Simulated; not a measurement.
# TaTl2, PBE: a self-consistent calculation at fixed positions

Program: an electronic-structure code (development build), plane waves with its own PAW datasets. The cell is a crystal's, with a point defect. It was generated, and needn't be a real material.

## Input

Lengths are in Å, energies in eV and positions fractional. Keys for the starting density, mixing and convergence are left out.

```yaml
crystal:
  lattice:
    - [7.225669, -0.152172, 0.060945]
    - [-0.076086, 3.598144, 0.084285]
    - [0.030473, 0.084285, 3.466665]
  atoms:
    - { symbol: Ta, position: [0.517269, 0.988697, 0.01088] }
    - { symbol: Tl, position: [0.205027, 0.457454, 0.671449] }
    - { symbol: Tl, position: [0.733089, 0.429617, 0.325898] }
kpoints:
  mp_grid: { grid: [3, 5, 5], shift: [0.5, 0.0, 0.0] }
magnetization:
  spin_polarized: false
scf:
  occupations: { method: fermi_dirac }
  lower_state_search: "off"
hamiltonian:
  pseudopotentials: { kind: paw }
  xc: pbe
basis:
  ecutwfc: 420
```

## Result

- Free energy: -32816.9356 eV per cell, -10938.9785 eV per atom (its zero depends on the PAW datasets)
- Energy extrapolated to zero smearing: -32816.8792 eV per cell
- Valence electrons: 39
- k-points at the start of the run: 38
- Spin: not polarised

Electrons near each atom are the smooth valence density's integral over a sphere (radii in Å: Ta 1.40, Tl 1.40). The spheres may overlap, only waves up to 11 Å⁻¹ are summed, and the values aren't ionic charges.

| Atom | Electrons |
|---|---|
| Ta 1 | 11.00 |
| Tl 2 | 11.23 |
| Tl 3 | 11.49 |

Long-wave Fourier components of the smooth valence density, as its integral over the cell times exp(-iG·r), in electrons:

| h k l | d, Å | Re | Im |
|---|---|---|---|
| 1 0 0 | 7.220 | -9.28 | 1.62 |
| 2 0 0 | 3.610 | -7.27 | -7.86 |
| 0 1 0 | 3.593 | -7.43 | -5.13 |
| 0 0 1 | 3.463 | 0.14 | -0.60 |
| 1 -1 0 | 3.273 | -9.57 | 1.73 |
| 1 1 0 | 3.163 | -6.83 | 0.36 |
| 1 0 1 | 3.146 | 5.25 | 3.73 |
| 1 0 -1 | 3.100 | -19.7 | -2.15 |
| 2 -1 0 | 2.603 | 16.3 | -1.15 |
| 0 1 1 | 2.556 | 9.23 | 1.51 |
| 2 0 1 | 2.523 | 11.1 | 1.19 |
| 2 1 0 | 2.494 | 13.0 | 6.64 |
| 2 0 -1 | 2.476 | 8.10 | 0.48 |
| 0 1 -1 | 2.435 | 10.1 | 2.66 |

This state isn't known to be the ground state.
